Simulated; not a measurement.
# W2Ru6, HSE06: a self-consistent calculation at fixed positions

Program: an electronic-structure code (development build), plane waves with its own PAW datasets. The cell is a known structure type with other elements put in, at an estimated volume. It was generated, and needn't be a real material.

## Input

Lengths are in Å, energies in eV and positions fractional. Keys for the starting density, mixing and convergence are left out.

```yaml
crystal:
  lattice:
    - [5.467331, 0.0, 0.0]
    - [-2.733665, 4.734851, 0.0]
    - [0.0, 0.0, 4.361432]
  atoms:
    - { symbol: W, position: [0.3333, 0.6667, 0.25] }
    - { symbol: W, position: [0.6666, 0.3333, 0.75] }
    - { symbol: Ru, position: [0.833, 0.666, 0.25] }
    - { symbol: Ru, position: [0.167, 0.833, 0.75] }
    - { symbol: Ru, position: [0.334, 0.167, 0.25] }
    - { symbol: Ru, position: [0.167, 0.334, 0.75] }
    - { symbol: Ru, position: [0.833, 0.167, 0.25] }
    - { symbol: Ru, position: [0.666, 0.833, 0.75] }
kpoints:
  mp_grid: { grid: [2, 2, 3], shift: [0, 0, 0] }
magnetization:
  spin_polarized: false
scf:
  occupations: { method: fermi_dirac, width: 0.0243 }
hamiltonian:
  pseudopotentials: { kind: paw }
  xc: hse06
basis:
  ecutwfc: 420
```

## Result

The hybrid ran on the mesh above. Its free energy and density were then corrected to a 4×4×4 mesh, by adding the change that a PBE run showed between the two meshes.

- Free energy: -56054.0887 eV per cell, -7006.7611 eV per atom (its zero depends on the PAW datasets)
- Valence electrons: 124
- k-points at the start of the run: 6
- Spin: not polarised

Electrons near each atom are the smooth valence density's integral over a sphere (radii in Å: W 1.40, Ru 1.40). The spheres may overlap, only waves up to 11 Å⁻¹ are summed, and the values aren't ionic charges.

| Atom | Electrons |
|---|---|
| W 1 | 12.57 |
| W 2 | 12.57 |
| Ru 3 | 15.48 |
| Ru 4 | 15.48 |
| Ru 5 | 15.48 |
| Ru 6 | 15.48 |
| Ru 7 | 15.48 |
| Ru 8 | 15.48 |

Long-wave Fourier components of the smooth valence density, as its integral over the cell times exp(-iG·r), in electrons:

| h k l | d, Å | Re | Im |
|---|---|---|---|
| 0 1 0 | 4.735 | 2.14 | 0.00 |
| 1 0 0 | 4.735 | 2.13 | 0.00 |
| 1 -1 0 | 4.735 | 2.13 | 0.00 |
| 0 1 1 | 3.208 | -4.26 | 0.00 |
| 0 1 -1 | 3.208 | 4.26 | 0.00 |
| 1 0 1 | 3.208 | 4.26 | 0.00 |
| 1 0 -1 | 3.208 | -4.26 | 0.00 |
| 1 -1 1 | 3.208 | -4.26 | 0.00 |
| 1 -1 -1 | 3.208 | 4.26 | 0.00 |
| 1 1 0 | 2.734 | -4.67 | 0.00 |
| 1 -2 0 | 2.734 | -4.67 | 0.00 |
| 2 -1 0 | 2.734 | -4.67 | 0.01 |
| 0 2 0 | 2.367 | -27.3 | 0.00 |
| 2 0 0 | 2.367 | -27.3 | 0.00 |

This state isn't known to be the ground state.
